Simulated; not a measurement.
# Y4Ir8, r2SCAN: a self-consistent calculation at fixed positions

Program: an electronic-structure code (development build), plane waves with its own PAW datasets. The cell matches entry 2310885 of the Crystallography Open Database, at 1.024 times its volume per atom.

## Input

Lengths are in Å, energies in eV and positions fractional. Keys for the starting density, mixing and convergence are left out.

```yaml
crystal:
  lattice:
    - [0.0, 3.77937499, 3.77937499]
    - [3.77937499, 0.0, 3.77937499]
    - [7.55874997, 7.55874997, 0.0]
  atoms:
    - { symbol: "Y", position: [0.0, 0.0, 0.0] }
    - { symbol: "Y", position: [0.0, 0.0, 0.5] }
    - { symbol: "Y", position: [0.25, 0.25, 0.125] }
    - { symbol: "Y", position: [0.25, 0.25, 0.625] }
    - { symbol: Ir, position: [0.625, 0.625, 0.3125] }
    - { symbol: Ir, position: [0.625, 0.625, 0.8125] }
    - { symbol: Ir, position: [0.125, 0.625, 0.3125] }
    - { symbol: Ir, position: [0.125, 0.625, 0.8125] }
    - { symbol: Ir, position: [0.625, 0.625, 0.0625] }
    - { symbol: Ir, position: [0.625, 0.625, 0.5625] }
    - { symbol: Ir, position: [0.625, 0.125, 0.3125] }
    - { symbol: Ir, position: [0.625, 0.125, 0.8125] }
kpoints:
  mp_grid: { grid: [4, 4, 2], shift: [0.0, 0.0, 0.0] }
magnetization:
  spin_polarized: true
scf:
  occupations: { method: fermi_dirac }
hamiltonian:
  pseudopotentials: { kind: paw }
  xc: r2scan
basis:
  ecutwfc: 500
```

## Result

- Free energy: -111039.3135 eV per cell, -9253.2761 eV per atom (its zero depends on the PAW datasets)
- Energy extrapolated to zero smearing: -111039.1843 eV per cell
- Valence electrons: 180
- k-points at the start of the run: 20 (the crystal's symmetry wasn't imposed)
- Spin: collinear, with every site's spin moment under 0.01 μB

Electrons near each atom are the smooth valence density's integral over a sphere (radii in Å: Y 1.40, Ir 1.40). The spheres may overlap, only waves up to 11 Å⁻¹ are summed, and the values aren't ionic charges.

| Atom | Electrons |
|---|---|
| Y 1 | 8.92 |
| Y 2 | 8.92 |
| Y 3 | 8.92 |
| Y 4 | 8.92 |
| Ir 5 | 16.16 |
| Ir 6 | 16.16 |
| Ir 7 | 16.16 |
| Ir 8 | 16.16 |
| Ir 9 | 16.16 |
| Ir 10 | 16.16 |
| Ir 11 | 16.16 |
| Ir 12 | 16.16 |

Long-wave Fourier components of the smooth valence density, as its integral over the cell times exp(-iG·r), in electrons:

| h k l | d, Å | Re | Im |
|---|---|---|---|
| 0 1 0 | 4.364 | -22.2 | 22.2 |
| 1 0 0 | 4.364 | -22.2 | 22.2 |
| 1 1 2 | 4.364 | -22.2 | -22.2 |
| 0 0 2 | 4.364 | -22.2 | 22.2 |
| 1 2 2 | 2.672 | 17.7 | 0.00 |
| 2 1 2 | 2.672 | 17.7 | 0.00 |
| 1 -1 0 | 2.672 | 17.7 | 0.00 |
| 1 0 -2 | 2.672 | 17.7 | 0.00 |
| 0 1 -2 | 2.672 | 17.7 | 0.00 |
| 1 1 4 | 2.672 | 17.7 | 0.00 |
| 2 2 2 | 2.279 | 27.3 | -27.3 |
| 2 1 0 | 2.279 | 27.3 | 27.3 |
| 1 2 0 | 2.279 | 27.3 | 27.3 |
| 0 2 2 | 2.279 | 27.3 | 27.3 |

This state isn't known to be the ground state.
